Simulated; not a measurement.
# Ti6Pt2, PBE: a self-consistent calculation at fixed positions

Program: an electronic-structure code (development build), plane waves with its own PAW datasets. The cell is a known structure type with other elements put in, at an estimated volume. It was generated, and needn't be a real material.

## Input

Lengths are in Å, energies in eV and positions fractional. Keys for the starting density, mixing and convergence are left out.

```yaml
crystal:
  lattice:
    - [4.457176, 0.0, 0.0]
    - [-2.228588, 3.860028, 0.0]
    - [0.0, 0.0, 8.062893]
  atoms:
    - { symbol: Ti, position: [0.3333, 0.6667, 0.583] }
    - { symbol: Ti, position: [0.6666, 0.3333, 0.083] }
    - { symbol: Ti, position: [0.3333, 0.6667, 0.917] }
    - { symbol: Ti, position: [0.6667, 0.3334, 0.417] }
    - { symbol: Ti, position: [0.0, 0.0, 0.25] }
    - { symbol: Ti, position: [0.0, 0.0, 0.75] }
    - { symbol: Pt, position: [0.3333, 0.6667, 0.25] }
    - { symbol: Pt, position: [0.6666, 0.3333, 0.75] }
kpoints:
  mp_grid: { grid: [5, 5, 3], shift: [0.0, 0.0, 0.5] }
magnetization:
  spin_polarized: false
scf:
  occupations: { method: fermi_dirac }
  lower_state_search: "off"
hamiltonian:
  pseudopotentials: { kind: paw }
  xc: pbe
basis:
  ecutwfc: 420
```

## Result

- Free energy: -40047.1287 eV per cell, -5005.8911 eV per atom (its zero depends on the PAW datasets)
- Energy extrapolated to zero smearing: -40046.9531 eV per cell
- Valence electrons: 108
- k-points at the start of the run: 38
- Spin: not polarised

Electrons near each atom are the smooth valence density's integral over a sphere (radii in Å: Ti 1.40, Pt 1.40). The spheres may overlap, only waves up to 11 Å⁻¹ are summed, and the values aren't ionic charges.

| Atom | Electrons |
|---|---|
| Ti 1 | 10.93 |
| Ti 2 | 10.93 |
| Ti 3 | 10.93 |
| Ti 4 | 10.93 |
| Ti 5 | 11.04 |
| Ti 6 | 11.04 |
| Pt 7 | 17.23 |
| Pt 8 | 17.23 |

Long-wave Fourier components of the smooth valence density, as the integral over the cell of the density times exp(-iG·r), in electrons:

| h k l | d, Å | Re | Im |
|---|---|---|---|
| 0 0 2 | 4.031 | -26.9 | 0.00 |
| 0 1 0 | 3.860 | -13.1 | 0.00 |
| 1 0 0 | 3.860 | -13.1 | -0.01 |
| 1 -1 0 | 3.860 | -13.1 | -0.01 |
| 0 1 1 | 3.482 | 7.19 | 0.00 |
| 0 1 -1 | 3.482 | -7.18 | 0.00 |
| 1 0 1 | 3.482 | -7.19 | -0.01 |
| 1 0 -1 | 3.482 | 7.17 | 0.00 |
| 1 -1 1 | 3.482 | 7.18 | 0.00 |
| 1 -1 -1 | 3.482 | -7.18 | 0.00 |
| 0 1 2 | 2.788 | -10.5 | 0.00 |
| 0 1 -2 | 2.788 | -10.5 | 0.00 |
| 1 0 2 | 2.788 | -10.5 | 0.01 |
| 1 0 -2 | 2.788 | -10.4 | 0.00 |

This state isn't known to be the ground state.
